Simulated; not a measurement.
# Ca2H2Br2, HSE06: a self-consistent calculation at fixed positions

Program: an electronic-structure code (development build), plane waves with its own PAW datasets. The cell is strained, with displaced atoms. It was generated, and needn't be a real material.

## Input

Lengths are in Å, energies in eV and positions fractional. Keys for the starting density, mixing and convergence are left out.

```yaml
crystal:
  lattice:
    - [3.770733, 0.03006, -0.097315]
    - [0.03006, 3.633232, -0.059891]
    - [-0.199549, -0.122808, 7.75238]
  atoms:
    - { symbol: Ca, position: [0.972429, 0.507422, 0.140674] }
    - { symbol: Ca, position: [0.535045, 0.968483, 0.863987] }
    - { symbol: H, position: [0.032236, 0.979426, 0.996542] }
    - { symbol: H, position: [0.499569, 0.490074, 0.997601] }
    - { symbol: Br, position: [0.010857, 0.480768, 0.656597] }
    - { symbol: Br, position: [0.507086, 0.001717, 0.318187] }
kpoints:
  mp_grid: { grid: [3, 3, 2], shift: [0, 0, 0] }
magnetization:
  spin_polarized: false
scf:
  occupations: { method: cold, width: 0.1966 }
hamiltonian:
  pseudopotentials: { kind: paw }
  xc: hse06
basis:
  ecutwfc: 420
```

## Result

The hybrid ran on the mesh above. Its free energy and density were then corrected to a 5×5×3 mesh, by adding the change that a PBE run showed between the two meshes.

- Free energy: -9244.8585 eV per cell, -1540.8097 eV per atom (its zero depends on the PAW datasets)
- Valence electrons: 36
- k-points at the start of the run: 10
- Spin: not polarised

Electrons near each atom are the smooth valence density's integral over a sphere (radii in Å: Ca 1.40, H 0.66, Br 1.40). The spheres may overlap, only waves up to 11 Å⁻¹ are summed, and the values aren't ionic charges.

| Atom | Electrons |
|---|---|
| Ca 1 | 8.56 |
| Ca 2 | 8.54 |
| H 3 | 0.73 |
| H 4 | 0.74 |
| Br 5 | 6.14 |
| Br 6 | 6.18 |

Long-wave Fourier components of the smooth valence density, as its integral over the cell times exp(-iG·r), in electrons:

| h k l | d, Å | Re | Im |
|---|---|---|---|
| 0 0 1 | 7.742 | 7.42 | -0.58 |
| 0 0 2 | 3.871 | -4.74 | -0.61 |
| 1 0 0 | 3.767 | 0.04 | 2.31 |
| 0 1 0 | 3.631 | -0.10 | 1.14 |
| 1 0 -1 | 3.457 | -0.80 | 4.42 |
| 0 1 -1 | 3.329 | 0.89 | -1.88 |
| 1 0 1 | 3.321 | -0.44 | -1.60 |
| 0 1 1 | 3.248 | 0.13 | 4.45 |
| 1 0 -2 | 2.771 | 0.81 | 13.8 |
| 0 1 -2 | 2.691 | 0.69 | -13.8 |
| 1 1 0 | 2.634 | -12.7 | -0.52 |
| 1 0 2 | 2.633 | -0.17 | -13.7 |
| 0 1 2 | 2.607 | -1.23 | 13.2 |
| 1 -1 0 | 2.595 | -11.9 | 1.10 |

This state isn't known to be the ground state.
